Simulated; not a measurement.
# F6Rb2KCr, PBE +U: a self-consistent calculation at fixed positions

Program: an electronic-structure code (development build), plane waves with its own PAW datasets. The cell is strained, with displaced atoms. It was generated, and needn't be a real material.

## Input

Lengths are in Å, energies in eV and positions fractional. Keys for the starting density, mixing and convergence are left out.

```yaml
crystal:
  lattice:
    - [-0.058423, 4.323488, 4.353644]
    - [4.413857, -0.208449, 4.503671]
    - [4.21605, 4.275707, -0.010642]
  atoms:
    - { symbol: F, position: [0.77869, 0.212987, 0.224601] }
    - { symbol: F, position: [0.219945, 0.779708, 0.226234] }
    - { symbol: F, position: [0.218828, 0.783308, 0.777108] }
    - { symbol: F, position: [0.792356, 0.221721, 0.773828] }
    - { symbol: F, position: [0.218912, 0.223864, 0.775945] }
    - { symbol: F, position: [0.774101, 0.780317, 0.229092] }
    - { symbol: Rb, position: [0.25423, 0.252624, 0.259897] }
    - { symbol: Rb, position: [0.743413, 0.761273, 0.74667] }
    - { symbol: K, position: [0.499953, 0.503095, 0.491636] }
    - { symbol: Cr, position: [0.998329, 0.999485, 0.00733] }
kpoints:
  mp_grid: { grid: [4, 4, 4], shift: [0.5, 0.5, 0.0] }
magnetization:
  spin_polarized: true
scf:
  occupations: { method: fermi_dirac }
hamiltonian:
  pseudopotentials: { kind: paw }
  xc: pbe
  hubbard:
    projectors: all-electron-ortho-atomic
    sites:
      - { species: Cr, l: d, u_eff: 4.25 }
      - { species: F, l: p, u_eff: 0.0 }
    v: [{ species: [Cr, F], l: [d, p], v: 0.42, r_cut: 2.247 }]
basis:
  ecutwfc: 420
```

## Result

- Free energy: -16309.9291 eV per cell, -1630.9929 eV per atom (its zero depends on the PAW datasets)
- Energy extrapolated to zero smearing: -16309.9291 eV per cell
- Valence electrons: 83
- k-points at the start of the run: 32
- Spin: collinear
- Total spin moment of the cell: about -3.0 μB

Electrons near each atom are the smooth valence density's integral over a sphere (radii in Å: F 0.96, Rb 1.40, K 1.40, Cr 1.40). The spheres may overlap, only waves up to 11 Å⁻¹ are summed, and the values aren't ionic charges. The spin moments are the program's own, from other spheres that don't overlap.

| Atom | Electrons | Spin moment, μB |
|---|---|---|
| F 1 | 6.74 | -0.01 |
| F 2 | 6.73 | 0.00 |
| F 3 | 6.72 | -0.01 |
| F 4 | 6.72 | 0.00 |
| F 5 | 6.71 | 0.00 |
| F 6 | 6.72 | 0.00 |
| Rb 7 | 7.45 | 0.00 |
| Rb 8 | 7.45 | 0.00 |
| K 9 | 7.97 | 0.00 |
| Cr 10 | 14.06 | -2.37 |

Long-wave Fourier components of the smooth valence density, as its integral over the cell times exp(-iG·r), in electrons:

| h k l | d, Å | Re | Im |
|---|---|---|---|
| 0 1 0 | 5.287 | 12.6 | 0.16 |
| 1 0 0 | 5.055 | 11.8 | 0.06 |
| 0 0 1 | 4.977 | 9.99 | -0.90 |
| 1 1 1 | 4.964 | 12.9 | -0.71 |
| 1 1 0 | 4.430 | 19.2 | 0.05 |
| 1 0 1 | 4.396 | 19.3 | 0.69 |
| 0 1 1 | 4.337 | 19.3 | 0.01 |
| 1 -1 0 | 3.180 | 14.3 | 1.43 |
| 0 1 -1 | 3.176 | 13.5 | 0.09 |
| 1 2 1 | 3.147 | 14.0 | -1.69 |
| 2 1 1 | 3.067 | 13.6 | 0.48 |
| 1 0 -1 | 3.054 | 13.0 | -0.48 |
| 1 1 2 | 3.002 | 12.8 | -0.82 |
| 1 2 0 | 2.729 | 2.64 | 0.37 |

This state isn't known to be the ground state.
